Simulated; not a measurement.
# KO4H4, PBE: a self-consistent calculation at fixed positions

Program: an electronic-structure code (development build), plane waves with its own PAW datasets. The system is an isolated atom, molecule or cluster in a periodic box.

## Input

Lengths are in Å, energies in eV and positions fractional. Keys for the starting density, mixing and convergence are left out.

```yaml
crystal:
  lattice:
    - [13.122388, 0.0, 0.0]
    - [0.0, 13.122388, 0.0]
    - [0.0, 0.0, 13.122388]
  atoms:
    - { symbol: K, position: [0.5, 0.5, 0.5] }
    - { symbol: O, position: [0.695285508, 0.5, 0.5] }
    - { symbol: H, position: [0.72652982, 0.5, 0.567060963] }
    - { symbol: O, position: [0.5, 0.695285508, 0.5] }
    - { symbol: H, position: [0.5, 0.72652982, 0.567060963] }
    - { symbol: O, position: [0.304714492, 0.5, 0.5] }
    - { symbol: H, position: [0.27347018, 0.5, 0.567060963] }
    - { symbol: O, position: [0.5, 0.304714492, 0.5] }
    - { symbol: H, position: [0.5, 0.27347018, 0.567060963] }
kpoints:
  mp_grid: { grid: [1, 1, 1], shift: [0.0, 0.0, 0.0] }
magnetization:
  spin_polarized: true
scf:
  occupations: { method: gaussian, width: 0.0295 }
hamiltonian:
  pseudopotentials: { kind: paw }
  xc: pbe
basis:
  ecutwfc: 420
```

## Result

- Free energy: -3863.4597 eV per cell, -429.2733 eV per atom (its zero depends on the PAW datasets)
- Energy extrapolated to zero smearing: -3863.4597 eV per cell
- Valence electrons: 37
- k-points at the start of the run: 1
- Spin: collinear
- Total spin moment of the cell: about 3.0 μB

Electrons near each atom are the smooth valence density's integral over a sphere (radii in Å: K 1.40, O 0.95, H 0.66). The spheres may overlap, only waves up to 11 Å⁻¹ are summed, and the values aren't ionic charges. The spin moments are the program's own, from other spheres that don't overlap.

| Atom | Electrons | Spin moment, μB |
|---|---|---|
| K 1 | 7.89 | -0.01 |
| O 2 | 5.57 | 0.24 |
| H 3 | 1.05 | 0.00 |
| O 4 | 5.57 | 0.24 |
| H 5 | 1.05 | 0.00 |
| O 6 | 5.57 | 0.24 |
| H 7 | 1.05 | 0.00 |
| O 8 | 5.57 | 0.24 |
| H 9 | 1.05 | 0.00 |

Long-wave Fourier components of the smooth valence density, as its integral over the cell times exp(-iG·r), in electrons:

| h k l | d, Å | Re | Im |
|---|---|---|---|
| 0 0 1 | 13.122 | -35.9 | 1.13 |
| 0 1 0 | 13.122 | -26.6 | 0.00 |
| 1 0 0 | 13.122 | -26.6 | 0.00 |
| 0 1 1 | 9.279 | 25.9 | -0.67 |
| 0 1 -1 | 9.279 | 25.9 | 0.67 |
| 1 0 1 | 9.279 | 25.9 | -0.67 |
| 1 0 -1 | 9.279 | 25.9 | 0.67 |
| 1 1 0 | 9.279 | 16.6 | 0.00 |
| 1 -1 0 | 9.279 | 16.6 | 0.00 |
| 1 1 1 | 7.576 | -16.2 | 0.24 |
| 1 1 -1 | 7.576 | -16.2 | -0.24 |
| 1 -1 1 | 7.576 | -16.2 | 0.24 |
| 1 -1 -1 | 7.576 | -16.2 | -0.24 |
| 0 0 2 | 6.561 | 33.0 | -1.95 |

This state isn't known to be the ground state.
